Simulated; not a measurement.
# Ge2Lu, a composed functional: a self-consistent calculation at fixed positions

Program: an electronic-structure code (development build), plane waves with its own PAW datasets. The cell is a known structure type with other elements put in, then strained and with its atoms displaced. It was generated, and needn't be a real material.

## Input

Lengths are in Å, energies in eV and positions fractional. Keys for the starting density, mixing and convergence are left out.

```yaml
crystal:
  lattice:
    - [3.776491, -0.029997, -0.047957]
    - [-1.914224, 3.338281, 0.001412]
    - [-0.054785, -0.029768, 4.281048]
  atoms:
    - { symbol: Ge, position: [0.32607, 0.677648, 0.508072] }
    - { symbol: Ge, position: [0.660457, 0.337391, 0.492325] }
    - { symbol: Lu, position: [0.023494, 0.002325, 0.004002] }
kpoints:
  mp_grid: { grid: [3, 3, 3], shift: [0, 0, 0] }
magnetization:
  spin_polarized: false
scf:
  occupations: { method: fermi_dirac }
hamiltonian:
  pseudopotentials: { kind: paw }
  xc:
    exchange: pbe
    correlation: pbe
    exx: { coeff: 0.255, omega: 0.174 }
basis:
  ecutwfc: 420
```

## Result

The hybrid ran on the mesh above. Its free energy and density were then corrected to a 6×5×4 mesh, by adding the change that a PBE run showed between the two meshes.

- Free energy: -23323.4795 eV per cell, -7774.4932 eV per atom (its zero depends on the PAW datasets)
- Valence electrons: 53
- k-points at the start of the run: 14
- Spin: not polarised

Electrons near each atom are the smooth valence density's integral over a sphere (radii in Å: Ge 1.40, Lu 1.40). The spheres may overlap, only waves up to 11 Å⁻¹ are summed, and the values aren't ionic charges.

| Atom | Electrons |
|---|---|
| Ge 1 | 13.78 |
| Ge 2 | 13.79 |
| Lu 3 | 22.94 |

Long-wave Fourier components of the smooth valence density, as its integral over the cell times exp(-iG·r), in electrons:

| h k l | d, Å | Re | Im |
|---|---|---|---|
| 0 0 1 | 4.280 | -2.56 | -0.48 |
| 0 1 0 | 3.323 | 8.28 | 0.20 |
| 1 -1 0 | 3.305 | 7.29 | -3.38 |
| 1 0 0 | 3.260 | 7.65 | -3.09 |
| 0 1 -1 | 2.643 | 25.2 | -0.26 |
| 1 -1 -1 | 2.636 | 25.7 | -0.79 |
| 1 0 -1 | 2.631 | 23.8 | -1.58 |
| 0 1 1 | 2.607 | 23.4 | -1.00 |
| 1 -1 1 | 2.597 | 23.8 | -1.72 |
| 1 0 1 | 2.558 | 24.7 | -2.27 |
| 0 0 2 | 2.140 | 28.6 | -0.71 |
| 1 -2 0 | 1.924 | 26.0 | 0.50 |
| 1 1 0 | 1.897 | 25.7 | -1.99 |
| 2 -1 0 | 1.888 | 25.1 | -1.44 |

This state isn't known to be the ground state.
